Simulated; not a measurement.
# F2S2Tm2, r2SCANh: a self-consistent calculation at fixed positions

Program: an electronic-structure code (development build), plane waves with its own PAW datasets. The cell is a known structure type with other elements put in, at an estimated volume. It was generated, and needn't be a real material.

## Input

Lengths are in Å, energies in eV and positions fractional. Keys for the starting density, mixing and convergence are left out.

```yaml
crystal:
  lattice:
    - [3.732021, 0.0, 0.0]
    - [0.0, 3.732021, 0.0]
    - [0.0, 0.0, 6.759826]
  atoms:
    - { symbol: F, position: [0.75, 0.25, 0.0] }
    - { symbol: F, position: [0.25, 0.75, 0.0] }
    - { symbol: S, position: [0.25, 0.25, 0.6448] }
    - { symbol: S, position: [0.75, 0.75, 0.3552] }
    - { symbol: Tm, position: [0.25, 0.25, 0.22861], spin: 2.0 }
    - { symbol: Tm, position: [0.75, 0.75, 0.77139], spin: 2.0 }
kpoints:
  mp_grid: { grid: [5, 5, 3], shift: [0, 0, 0] }
magnetization:
  spin_polarized: true
scf:
  occupations: { method: fermi_dirac }
hamiltonian:
  pseudopotentials: { kind: paw }
  xc: r2scanh
basis:
  ecutwfc: 500
```

## Result

- Free energy: -29285.9583 eV per cell, -4880.9930 eV per atom (its zero depends on the PAW datasets)
- Energy extrapolated to zero smearing: -29285.9581 eV per cell
- Valence electrons: 72
- k-points at the start of the run: 12
- Spin: collinear
- Total spin moment of the cell: about 4.0 μB

Electrons near each atom are the smooth valence density's integral over a sphere (radii in Å: F 0.96, S 1.32, Tm 1.40). The spheres may overlap, only waves up to 11 Å⁻¹ are summed, and the values aren't ionic charges. The spin moments are the program's own, from other spheres that don't overlap.

| Atom | Electrons | Spin moment, μB |
|---|---|---|
| F 1 | 6.78 | 0.00 |
| F 2 | 6.78 | 0.00 |
| S 3 | 5.51 | 0.01 |
| S 4 | 5.51 | 0.01 |
| Tm 5 | 20.59 | 1.97 |
| Tm 6 | 20.59 | 1.97 |

Long-wave Fourier components of the smooth valence density, as the integral over the cell of the density times exp(-iG·r), in electrons:

| h k l | d, Å | Re | Im |
|---|---|---|---|
| 0 0 1 | 6.760 | 12.5 | 0.00 |
| 0 0 2 | 3.380 | -22.1 | 0.00 |
| 0 1 1 | 3.267 | -27.4 | 0.00 |
| 0 1 -1 | 3.267 | 27.4 | 0.00 |
| 1 0 1 | 3.267 | -27.4 | 0.00 |
| 1 0 -1 | 3.267 | 27.4 | 0.00 |
| 1 1 0 | 2.639 | -22.7 | 0.00 |
| 1 -1 0 | 2.639 | 22.7 | 0.00 |
| 0 1 2 | 2.505 | -10.9 | 0.00 |
| 0 1 -2 | 2.505 | 10.9 | 0.00 |
| 1 0 2 | 2.505 | -10.9 | 0.00 |
| 1 0 -2 | 2.505 | 10.9 | 0.00 |
| 1 1 1 | 2.458 | 8.21 | 0.02 |
| 1 1 -1 | 2.458 | 8.21 | -0.02 |

This state isn't known to be the ground state. A hybrid can settle in a wrong state on a partly filled d or f shell, so these values are doubtful.
